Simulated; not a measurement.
# Mn2O4, r2SCAN: a self-consistent calculation at fixed positions

Program: an electronic-structure code (development build), plane waves with its own PAW datasets. The cell is a known structure type with other elements put in, at an estimated volume. It was generated, and needn't be a real material.

## Input

Lengths are in Å, energies in eV and positions fractional. Keys for the starting density, mixing and convergence are left out.

```yaml
crystal:
  lattice:
    - [4.42931418, 0.0, 0.0]
    - [0.0, 4.42931418, 0.0]
    - [0.0, 0.0, 2.9116171]
  atoms:
    - { symbol: Mn, position: [0.0, 0.0, 0.0], spin: 4.5 }
    - { symbol: Mn, position: [0.5, 0.5, 0.5], spin: -4.5 }
    - { symbol: O, position: [0.304, 0.304, 0.0] }
    - { symbol: O, position: [0.696, 0.696, 0.0] }
    - { symbol: O, position: [0.804, 0.196, 0.5] }
    - { symbol: O, position: [0.196, 0.804, 0.5] }
kpoints:
  mp_grid: { grid: [4, 4, 6], shift: [0.0, 0.0, 0.0] }
magnetization:
  spin_polarized: true
scf:
  occupations: { method: fermi_dirac, width: 0.0456 }
hamiltonian:
  pseudopotentials: { kind: paw }
  xc: r2scan
basis:
  ecutwfc: 500
```

## Result

- Free energy: -10083.9009 eV per cell, -1680.6501 eV per atom (its zero depends on the PAW datasets)
- Energy extrapolated to zero smearing: -10083.9008 eV per cell
- Valence electrons: 54
- k-points at the start of the run: 28
- Spin: collinear
- Total spin moment of the cell: about 0.0 μB

Electrons near each atom are the smooth valence density's integral over a sphere (radii in Å: Mn 1.40, O 0.95). The spheres may overlap, only waves up to 11 Å⁻¹ are summed, and the values aren't ionic charges. The spin moments are the program's own, from other spheres that don't overlap.

| Atom | Electrons | Spin moment, μB |
|---|---|---|
| Mn 1 | 15.67 | 2.45 |
| Mn 2 | 15.67 | -2.45 |
| O 3 | 5.75 | -0.04 |
| O 4 | 5.75 | -0.04 |
| O 5 | 5.75 | 0.04 |
| O 6 | 5.75 | 0.04 |

Long-wave Fourier components of the smooth valence density, as its integral over the cell times exp(-iG·r), in electrons:

| h k l | d, Å | Re | Im |
|---|---|---|---|
| 1 1 0 | 3.132 | 22.7 | 0.00 |
| 1 -1 0 | 3.132 | 22.7 | 0.00 |
| 0 1 1 | 2.433 | 12.6 | 0.00 |
| 0 1 -1 | 2.433 | 12.6 | 0.00 |
| 1 0 1 | 2.433 | 12.6 | 0.00 |
| 1 0 -1 | 2.433 | 12.6 | 0.00 |
| 0 2 0 | 2.215 | 5.73 | 0.00 |
| 2 0 0 | 2.215 | 5.73 | 0.00 |
| 1 1 1 | 2.132 | -11.7 | 0.00 |
| 1 1 -1 | 2.132 | -11.7 | 0.00 |
| 1 -1 1 | 2.132 | 11.7 | 0.00 |
| 1 -1 -1 | 2.132 | 11.7 | 0.00 |
| 1 2 0 | 1.981 | 7.10 | 0.00 |
| 1 -2 0 | 1.981 | -7.10 | 0.00 |

This state isn't known to be the ground state.
